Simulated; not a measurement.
# PtCoF6, PBE: a self-consistent calculation at fixed positions

Program: an electronic-structure code (development build), plane waves with its own PAW datasets. The cell is strained, with displaced atoms. It was generated, and needn't be a real material.

## Input

Lengths are in Å, energies in eV and positions fractional. Keys for the starting density, mixing and convergence are left out.

```yaml
crystal:
  lattice:
    - [4.934617, -0.106156, -0.089691]
    - [-2.559243, 4.315852, 0.106044]
    - [-0.021286, -2.776786, 4.651188]
  atoms:
    - { symbol: Pt, position: [0.974392, 0.983672, 0.006226] }
    - { symbol: Co, position: [0.494798, 0.987835, 0.504781] }
    - { symbol: F, position: [0.214054, 0.844027, 0.740262] }
    - { symbol: F, position: [0.839809, 0.067875, 0.718145] }
    - { symbol: F, position: [0.616396, 0.485525, 0.739059] }
    - { symbol: F, position: [0.738695, 0.091132, 0.241846] }
    - { symbol: F, position: [0.084144, 0.843562, 0.230801] }
    - { symbol: F, position: [0.374281, 0.478003, 0.233947] }
kpoints:
  mp_grid: { grid: [5, 5, 4], shift: [0.0, 0.0, 0.5] }
magnetization:
  spin_polarized: false
scf:
  occupations: { method: fermi_dirac }
  lower_state_search: "off"
hamiltonian:
  pseudopotentials: { kind: paw }
  xc: pbe
basis:
  ecutwfc: 420
```

## Result

- Free energy: -22493.0508 eV per cell, -2811.6314 eV per atom (its zero depends on the PAW datasets)
- Energy extrapolated to zero smearing: -22492.9621 eV per cell
- Valence electrons: 77
- k-points at the start of the run: 50
- Spin: not polarised

Electrons near each atom are the smooth valence density's integral over a sphere (radii in Å: Pt 1.40, Co 1.39, F 0.96). The spheres may overlap, only waves up to 11 Å⁻¹ are summed, and the values aren't ionic charges.

| Atom | Electrons |
|---|---|
| Pt 1 | 17.84 |
| Co 2 | 17.02 |
| F 3 | 6.71 |
| F 4 | 6.76 |
| F 5 | 6.73 |
| F 6 | 6.80 |
| F 7 | 6.77 |
| F 8 | 6.71 |

Long-wave Fourier components of the smooth valence density, as the integral over the cell of the density times exp(-iG·r), in electrons:

| h k l | d, Å | Re | Im |
|---|---|---|---|
| 0 0 1 | 4.688 | -0.89 | -0.14 |
| 1 -1 0 | 4.206 | 1.59 | 0.99 |
| 0 1 -1 | 4.046 | -0.65 | 0.61 |
| 1 0 0 | 3.998 | -0.49 | 3.56 |
| 0 1 0 | 3.687 | 30.9 | 5.13 |
| 1 -1 1 | 3.626 | 31.0 | -2.19 |
| 1 0 -1 | 3.626 | 29.4 | 2.33 |
| 1 -1 -1 | 2.795 | 17.3 | 0.83 |
| 0 1 -2 | 2.676 | 16.6 | 2.42 |
| 1 0 1 | 2.672 | 17.2 | -0.46 |
| 1 -2 1 | 2.506 | 6.87 | -0.67 |
| 2 -1 0 | 2.465 | 5.38 | -0.11 |
| 1 1 -1 | 2.416 | 6.70 | 1.93 |
| 0 1 1 | 2.377 | -4.08 | 0.69 |

This state isn't known to be the ground state. Spin polarisation was switched off, and a magnetic state may lie much lower.
